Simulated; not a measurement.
# H4Mg4Tm4, PBE: a self-consistent calculation at fixed positions

Program: an electronic-structure code (development build), plane waves with its own PAW datasets. The cell is a known structure type with other elements put in, at an estimated volume. It was generated, and needn't be a real material.

## Input

Lengths are in Å, energies in eV and positions fractional. Keys for the starting density, mixing and convergence are left out.

```yaml
crystal:
  lattice:
    - [7.56783024, 0.0, 0.0]
    - [1.89195705, -5.7949972, 0.0]
    - [0.0, 0.0, -4.56609637]
  atoms:
    - { symbol: H, position: [0.1076, 0.5696, 0.75] }
    - { symbol: H, position: [0.6076, 0.5696, 0.75] }
    - { symbol: H, position: [0.3924, 0.4304, 0.25] }
    - { symbol: H, position: [0.8924, 0.4304, 0.25] }
    - { symbol: Mg, position: [0.2855, 0.858, 0.75] }
    - { symbol: Mg, position: [0.7855, 0.858, 0.75] }
    - { symbol: Mg, position: [0.2145, 0.142, 0.25] }
    - { symbol: Mg, position: [0.7145, 0.142, 0.25] }
    - { symbol: Tm, position: [0.43, 0.28, 0.75], spin: 2.0 }
    - { symbol: Tm, position: [0.93, 0.28, 0.75], spin: 2.0 }
    - { symbol: Tm, position: [0.07, 0.72, 0.25], spin: 2.0 }
    - { symbol: Tm, position: [0.57, 0.72, 0.25], spin: 2.0 }
kpoints:
  mp_grid: { grid: [3, 3, 4], shift: [0.0, 0.5, 0.5] }
magnetization:
  spin_polarized: true
scf:
  occupations: { method: fermi_dirac }
hamiltonian:
  pseudopotentials: { kind: paw }
  xc: pbe
total_charge: 1
basis:
  ecutwfc: 420
```

## Result

- Free energy: -59416.3257 eV per cell, -4951.3605 eV per atom (its zero depends on the PAW datasets)
- Energy extrapolated to zero smearing: -59415.8508 eV per cell
- Valence electrons: 135
- k-points at the start of the run: 10
- Spin: collinear
- Total spin moment of the cell: about 5.3 μB

Electrons near each atom are the smooth valence density's integral over a sphere (radii in Å: H 0.66, Mg 1.40, Tm 1.40). The spheres may overlap, only waves up to 11 Å⁻¹ are summed, and the values aren't ionic charges. The spin moments are the program's own, from other spheres that don't overlap.

| Atom | Electrons | Spin moment, μB |
|---|---|---|
| H 1 | 0.61 | 0.00 |
| H 2 | 0.61 | 0.00 |
| H 3 | 0.61 | 0.00 |
| H 4 | 0.61 | 0.00 |
| Mg 5 | 9.11 | 0.00 |
| Mg 6 | 9.11 | 0.00 |
| Mg 7 | 9.11 | 0.00 |
| Mg 8 | 9.11 | 0.00 |
| Tm 9 | 20.83 | 1.33 |
| Tm 10 | 20.83 | 1.33 |
| Tm 11 | 20.83 | 1.33 |
| Tm 12 | 20.83 | 1.33 |

Long-wave Fourier components of the smooth valence density, as its integral over the cell times exp(-iG·r), in electrons:

| h k l | d, Å | Re | Im |
|---|---|---|---|
| 0 1 0 | 5.795 | 3.95 | 0.00 |
| 2 0 0 | 3.597 | 17.0 | 0.00 |
| 2 1 0 | 3.597 | 17.0 | 0.00 |
| 0 1 1 | 3.587 | 42.7 | 0.00 |
| 0 1 -1 | 3.587 | -42.7 | 0.00 |
| 0 2 0 | 2.897 | -61.2 | 0.00 |
| 2 0 1 | 2.826 | -56.0 | 0.00 |
| 2 0 -1 | 2.826 | 56.0 | 0.00 |
| 2 1 1 | 2.826 | 56.0 | 0.00 |
| 2 1 -1 | 2.826 | -56.0 | 0.00 |
| 2 -1 0 | 2.703 | -59.6 | 0.00 |
| 2 2 0 | 2.703 | -59.6 | 0.00 |
| 0 2 1 | 2.446 | -43.7 | 0.00 |
| 0 2 -1 | 2.446 | 43.7 | 0.00 |

This state isn't known to be the ground state. An open f shell has many self-consistent states, and a run often ends in a higher one.
